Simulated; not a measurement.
# ReCu2S4, PBE: a self-consistent calculation at fixed positions

Program: an electronic-structure code (development build), plane waves with its own PAW datasets. The cell is a known structure type with other elements put in, then strained and with its atoms displaced. It was generated, and needn't be a real material.

## Input

Lengths are in Å, energies in eV and positions fractional. Keys for the starting density, mixing and convergence are left out.

```yaml
crystal:
  lattice:
    - [-0.06579, 5.504569, -0.008529]
    - [5.460218, -0.06579, -0.012823]
    - [2.709072, 2.727276, -5.076232]
  atoms:
    - { symbol: Re, position: [0.977148, 0.00308, 0.989562] }
    - { symbol: Cu, position: [0.949111, 0.515393, 0.985936] }
    - { symbol: Cu, position: [0.499127, 0.965836, 0.021759] }
    - { symbol: S, position: [0.392255, 0.380645, 0.716045] }
    - { symbol: S, position: [0.61583, 0.090017, 0.23845] }
    - { symbol: S, position: [0.929748, 0.930718, 0.697594] }
    - { symbol: S, position: [0.146268, 0.639056, 0.206847] }
kpoints:
  mp_grid: { grid: [4, 4, 4], shift: [0.5, 0.0, 0.0] }
magnetization:
  spin_polarized: false
scf:
  occupations: { method: fermi_dirac }
  lower_state_search: "off"
hamiltonian:
  pseudopotentials: { kind: paw }
  xc: pbe
basis:
  ecutwfc: 420
```

## Result

- Free energy: -27727.1384 eV per cell, -3961.0198 eV per atom (its zero depends on the PAW datasets)
- Energy extrapolated to zero smearing: -27727.0605 eV per cell
- Valence electrons: 77
- k-points at the start of the run: 32
- Spin: not polarised

Electrons near each atom are the smooth valence density's integral over a sphere (radii in Å: Re 1.40, Cu 1.40, S 1.32). The spheres may overlap, only waves up to 11 Å⁻¹ are summed, and the values aren't ionic charges.

| Atom | Electrons |
|---|---|
| Re 1 | 13.98 |
| Cu 2 | 18.64 |
| Cu 3 | 19.09 |
| S 4 | 5.17 |
| S 5 | 5.66 |
| S 6 | 5.48 |
| S 7 | 5.45 |

Long-wave Fourier components of the smooth valence density, as its integral over the cell times exp(-iG·r), in electrons:

| h k l | d, Å | Re | Im |
|---|---|---|---|
| 0 0 1 | 5.066 | 44.8 | -0.16 |
| 1 0 1 | 4.842 | 10.4 | 11.6 |
| 1 0 0 | 4.829 | 10.5 | 5.40 |
| 0 1 1 | 4.815 | 12.5 | 2.41 |
| 0 1 0 | 4.796 | 12.7 | 4.89 |
| 1 -1 0 | 3.923 | -20.2 | -0.96 |
| 1 1 1 | 3.830 | -21.0 | -1.83 |
| 1 -1 -1 | 3.103 | -23.3 | -13.4 |
| 1 -1 1 | 3.100 | -20.2 | 10.5 |
| 1 1 2 | 3.063 | -17.5 | -12.9 |
| 1 1 0 | 3.047 | -18.4 | 4.50 |
| 1 0 2 | 2.882 | 5.98 | 12.3 |
| 0 1 2 | 2.878 | 7.52 | -0.93 |
| 1 0 -1 | 2.874 | 7.13 | 0.85 |

This state isn't known to be the ground state.
